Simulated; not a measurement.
# Ag5Sr, r2SCAN: a self-consistent calculation at fixed positions

Program: an electronic-structure code (development build), plane waves with its own PAW datasets. The cell is a known structure type with other elements put in, then strained and with its atoms displaced. It was generated, and needn't be a real material.

## Input

Lengths are in Å, energies in eV and positions fractional. Keys for the starting density, mixing and convergence are left out.

```yaml
crystal:
  lattice:
    - [5.763313, -0.107952, 0.063834]
    - [-2.975146, 5.255018, 0.00967]
    - [0.049237, 0.03704, 4.481194]
  atoms:
    - { symbol: Ag, position: [0.290325, 0.623385, 0.987417] }
    - { symbol: Ag, position: [0.658902, 0.352339, 0.997402] }
    - { symbol: Sr, position: [0.067334, 0.998714, 0.991559] }
    - { symbol: Ag, position: [0.496877, 0.957617, 0.565713] }
    - { symbol: Ag, position: [0.51047, 0.494801, 0.498535] }
    - { symbol: Ag, position: [0.98731, 0.466774, 0.566228] }
kpoints:
  mp_grid: { grid: [4, 4, 4], shift: [0.0, 0.0, 0.0] }
magnetization:
  spin_polarized: false
scf:
  occupations: { method: fermi_dirac }
  lower_state_search: "off"
hamiltonian:
  pseudopotentials: { kind: paw }
  xc: r2scan
basis:
  ecutwfc: 500
```

## Result

- Free energy: -41574.6521 eV per cell, -6929.1087 eV per atom (its zero depends on the PAW datasets)
- Energy extrapolated to zero smearing: -41574.5979 eV per cell
- Valence electrons: 105
- k-points at the start of the run: 36
- Spin: not polarised

Electrons near each atom are the smooth valence density's integral over a sphere (radii in Å: Ag 1.40, Sr 1.40). The spheres may overlap, only waves up to 11 Å⁻¹ are summed, and the values aren't ionic charges.

| Atom | Electrons |
|---|---|
| Ag 1 | 18.23 |
| Ag 2 | 18.20 |
| Sr 3 | 7.99 |
| Ag 4 | 18.10 |
| Ag 5 | 18.12 |
| Ag 6 | 18.23 |

Long-wave Fourier components of the smooth valence density, as its integral over the cell times exp(-iG·r), in electrons:

| h k l | d, Å | Re | Im |
|---|---|---|---|
| 0 1 0 | 5.198 | -31.0 | -1.22 |
| 1 -1 0 | 5.119 | -23.2 | 0.31 |
| 1 0 0 | 4.961 | -22.7 | -2.94 |
| 0 0 1 | 4.480 | -6.41 | 14.3 |
| 0 1 1 | 3.422 | 0.24 | -2.22 |
| 1 -1 1 | 3.391 | 1.48 | -17.9 |
| 1 0 1 | 3.371 | 8.30 | -5.45 |
| 0 1 -1 | 3.365 | 1.99 | -1.02 |
| 1 -1 -1 | 3.352 | 6.78 | 4.82 |
| 1 0 -1 | 3.280 | 6.83 | -5.38 |
| 1 -2 0 | 3.019 | 16.8 | 1.93 |
| 1 1 0 | 2.922 | 15.6 | -3.67 |
| 2 -1 0 | 2.880 | 14.2 | 2.51 |
| 0 2 0 | 2.599 | 32.0 | 10.6 |

This state isn't known to be the ground state.
